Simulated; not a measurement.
# W, a composed functional: a self-consistent calculation at fixed positions

Program: an electronic-structure code (development build), plane waves with its own PAW datasets. The cell matches entry 9006518 of the Crystallography Open Database, at 1.000 times its volume per atom.

## Input

Lengths are in Å, energies in eV and positions fractional. Keys for the starting density, mixing and convergence are left out.

```yaml
crystal:
  lattice:
    - [-1.60093872, 1.60093872, 1.60093872]
    - [1.60093872, -1.60093872, 1.60093872]
    - [1.60093872, 1.60093872, -1.60093872]
  atoms:
    - { symbol: W, position: [0.0, 0.0, 0.0], spin: 1.0 }
kpoints:
  mp_grid: { grid: [5, 5, 5], shift: [0, 0, 0] }
magnetization:
  spin_polarized: true
scf:
  occupations: { method: fermi_dirac }
hamiltonian:
  pseudopotentials: { kind: paw }
  xc:
    exchange: pbe
    correlation: pbe
    exx: { coeff: 0.471, omega: 0.15 }
basis:
  ecutwfc: 420
```

## Result

The hybrid ran on the mesh above. Its free energy and density were then corrected to a 8×8×8 mesh, by adding the change that a PBE run showed between the two meshes.

- Free energy: -10386.6377 eV per cell, -10386.6377 eV per atom (its zero depends on the PAW datasets)
- Valence electrons: 14
- k-points at the start of the run: 10
- Spin: collinear, with every site's spin moment under 0.01 μB

Electrons near each atom are the smooth valence density's integral over a sphere (radii in Å: W 1.40). The spheres may overlap, only waves up to 11 Å⁻¹ are summed, and the values aren't ionic charges.

| Atom | Electrons |
|---|---|
| W 1 | 12.52 |

Long-wave Fourier components of the smooth valence density, as its integral over the cell times exp(-iG·r), in electrons:

| h k l | d, Å | Re | Im |
|---|---|---|---|
| 0 0 1 | 2.264 | 4.80 | 0.00 |
| 0 1 0 | 2.264 | 4.80 | 0.00 |
| 0 1 -1 | 2.264 | 4.80 | 0.00 |
| 1 0 0 | 2.264 | 4.80 | 0.00 |
| 1 0 -1 | 2.264 | 4.80 | 0.00 |
| 1 -1 0 | 2.264 | 4.80 | 0.00 |
| 1 -1 -1 | 1.601 | 2.17 | 0.00 |
| 1 1 -1 | 1.601 | 2.17 | 0.00 |
| 1 -1 1 | 1.601 | 2.17 | 0.00 |
| 1 0 -2 | 1.307 | 1.07 | 0.00 |
| 1 1 -2 | 1.307 | 1.07 | 0.00 |
| 1 -2 0 | 1.307 | 1.07 | 0.00 |
| 2 0 -1 | 1.307 | 1.07 | 0.00 |
| 2 -1 0 | 1.307 | 1.07 | 0.00 |

This state isn't known to be the ground state.
